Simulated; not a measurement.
# La2GeMgO6, PBEsol with spin-orbit coupling: a self-consistent calculation at fixed positions

Program: an electronic-structure code (development build), plane waves with its own PAW datasets. The cell matches entry 7117794 of the Crystallography Open Database, at 1.045 times its volume per atom.

## Input

Lengths are in Å, energies in eV and positions fractional. Keys for the starting density, mixing and convergence are left out.

```yaml
crystal:
  lattice:
    - [2.797287, 1.615013, 4.509323]
    - [-2.797287, 1.615013, 4.509323]
    - [0.0, -3.230025, 4.509323]
  atoms:
    - { symbol: La, position: [0.752, 0.752, 0.752] }
    - { symbol: Ge, position: [0.503, 0.503, 0.503] }
    - { symbol: Mg, position: [0.0, 0.0, 0.0] }
    - { symbol: O, position: [0.69, 0.255, 0.789] }
    - { symbol: O, position: [0.789, 0.69, 0.255] }
    - { symbol: O, position: [0.255, 0.789, 0.69] }
    - { symbol: O, position: [0.208, 0.324, 0.735] }
    - { symbol: O, position: [0.735, 0.208, 0.324] }
    - { symbol: O, position: [0.324, 0.735, 0.208] }
    - { symbol: La, position: [0.248, 0.248, 0.248] }
kpoints:
  mp_grid: { grid: [4, 4, 4], shift: [0.5, 0.5, 0.5] }
magnetization:
  noncollinear: true
  spin_orbit: true
scf:
  occupations: { method: fermi_dirac, width: 0.1088 }
hamiltonian:
  pseudopotentials: { kind: paw_fr }
  xc: pbesol
basis:
  ecutwfc: 420
```

## Result

- Free energy: -21877.3602 eV per cell, -2187.7360 eV per atom (its zero depends on the PAW datasets)
- Energy extrapolated to zero smearing: -21877.3602 eV per cell
- Valence electrons: 82
- k-points at the start of the run: 12
- Spin: spinor wavefunctions, with every site's spin moment under 0.01 μB

Electrons near each atom are the smooth valence density's integral over a sphere (radii in Å: La 1.40, Ge 1.40, Mg 1.40, O 0.95). The spheres may overlap, only waves up to 11 Å⁻¹ are summed, and the values aren't ionic charges.

| Atom | Electrons |
|---|---|
| La 1 | 8.14 |
| Ge 2 | 14.64 |
| Mg 3 | 9.65 |
| O 4 | 5.71 |
| O 5 | 5.71 |
| O 6 | 5.71 |
| O 7 | 5.71 |
| O 8 | 5.71 |
| O 9 | 5.71 |
| La 10 | 8.11 |

Long-wave Fourier components of the smooth valence density, as its integral over the cell times exp(-iG·r), in electrons:

| h k l | d, Å | Re | Im |
|---|---|---|---|
| 0 0 1 | 4.561 | -5.31 | 0.42 |
| 0 1 0 | 4.561 | -5.31 | 0.42 |
| 1 0 0 | 4.561 | -5.31 | 0.42 |
| 1 1 1 | 4.509 | -6.93 | 0.62 |
| 1 1 0 | 3.939 | 16.3 | 0.23 |
| 0 1 1 | 3.939 | 16.3 | 0.23 |
| 1 0 1 | 3.939 | 16.3 | 0.23 |
| 0 1 -1 | 2.797 | 13.7 | 0.75 |
| 1 0 -1 | 2.797 | 13.7 | -0.75 |
| 1 -1 0 | 2.797 | 13.7 | 0.75 |
| 1 2 1 | 2.773 | 15.6 | -0.15 |
| 2 1 1 | 2.773 | 15.6 | -0.15 |
| 1 1 2 | 2.773 | 15.6 | -0.15 |
| 1 1 -1 | 2.385 | -0.87 | -0.48 |

This state isn't known to be the ground state.
